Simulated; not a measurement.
# Co3Ir, r2SCAN: a self-consistent calculation at fixed positions

Program: an electronic-structure code (development build), plane waves with its own PAW datasets. The cell is a known structure type with other elements put in, then strained and with its atoms displaced. It was generated, and needn't be a real material.

## Input

Lengths are in Å, energies in eV and positions fractional. Keys for the starting density, mixing and convergence are left out.

```yaml
crystal:
  lattice:
    - [3.629647, 0.000847, -0.004116]
    - [0.000847, 3.652589, -0.017331]
    - [-0.004116, -0.017331, 3.645482]
  atoms:
    - { symbol: Co, position: [0.025833, 0.487392, 0.467415] }
    - { symbol: Co, position: [0.528035, 0.030564, 0.542832] }
    - { symbol: Co, position: [0.493964, 0.5384, 0.965812] }
    - { symbol: Ir, position: [0.008412, 0.03011, 0.027707] }
kpoints:
  mp_grid: { grid: [5, 5, 5], shift: [0.0, 0.5, 0.0] }
magnetization:
  spin_polarized: false
scf:
  occupations: { method: fermi_dirac }
  lower_state_search: "off"
hamiltonian:
  pseudopotentials: { kind: paw }
  xc: r2scan
basis:
  ecutwfc: 500
```

## Result

- Free energy: -27341.5162 eV per cell, -6835.3790 eV per atom (its zero depends on the PAW datasets)
- Energy extrapolated to zero smearing: -27341.3723 eV per cell
- Valence electrons: 68
- k-points at the start of the run: 63
- Spin: not polarised

Electrons near each atom are the smooth valence density's integral over a sphere (radii in Å: Co 1.39, Ir 1.40). The spheres may overlap, only waves up to 11 Å⁻¹ are summed, and the values aren't ionic charges.

| Atom | Electrons |
|---|---|
| Co 1 | 17.02 |
| Co 2 | 16.95 |
| Co 3 | 16.95 |
| Ir 4 | 16.26 |

Long-wave Fourier components of the smooth valence density, as its integral over the cell times exp(-iG·r), in electrons:

| h k l | d, Å | Re | Im |
|---|---|---|---|
| 0 1 0 | 3.652 | -2.07 | -2.64 |
| 0 0 1 | 3.645 | -1.77 | 1.77 |
| 1 0 0 | 3.630 | -2.06 | -0.95 |
| 0 1 -1 | 2.592 | -2.03 | 2.64 |
| 1 1 0 | 2.575 | -2.84 | 0.77 |
| 1 0 -1 | 2.575 | -2.34 | 8.28 |
| 1 -1 0 | 2.574 | -3.36 | 6.93 |
| 1 0 1 | 2.569 | -4.15 | -10.3 |
| 0 1 1 | 2.568 | -2.97 | 5.72 |
| 1 1 -1 | 2.112 | 34.8 | -8.29 |
| 1 -1 1 | 2.108 | 34.5 | 1.63 |
| 1 -1 -1 | 2.098 | 34.2 | 1.02 |
| 1 1 1 | 2.095 | 33.3 | -7.05 |
| 0 2 0 | 1.826 | 29.0 | -7.73 |

This state isn't known to be the ground state.
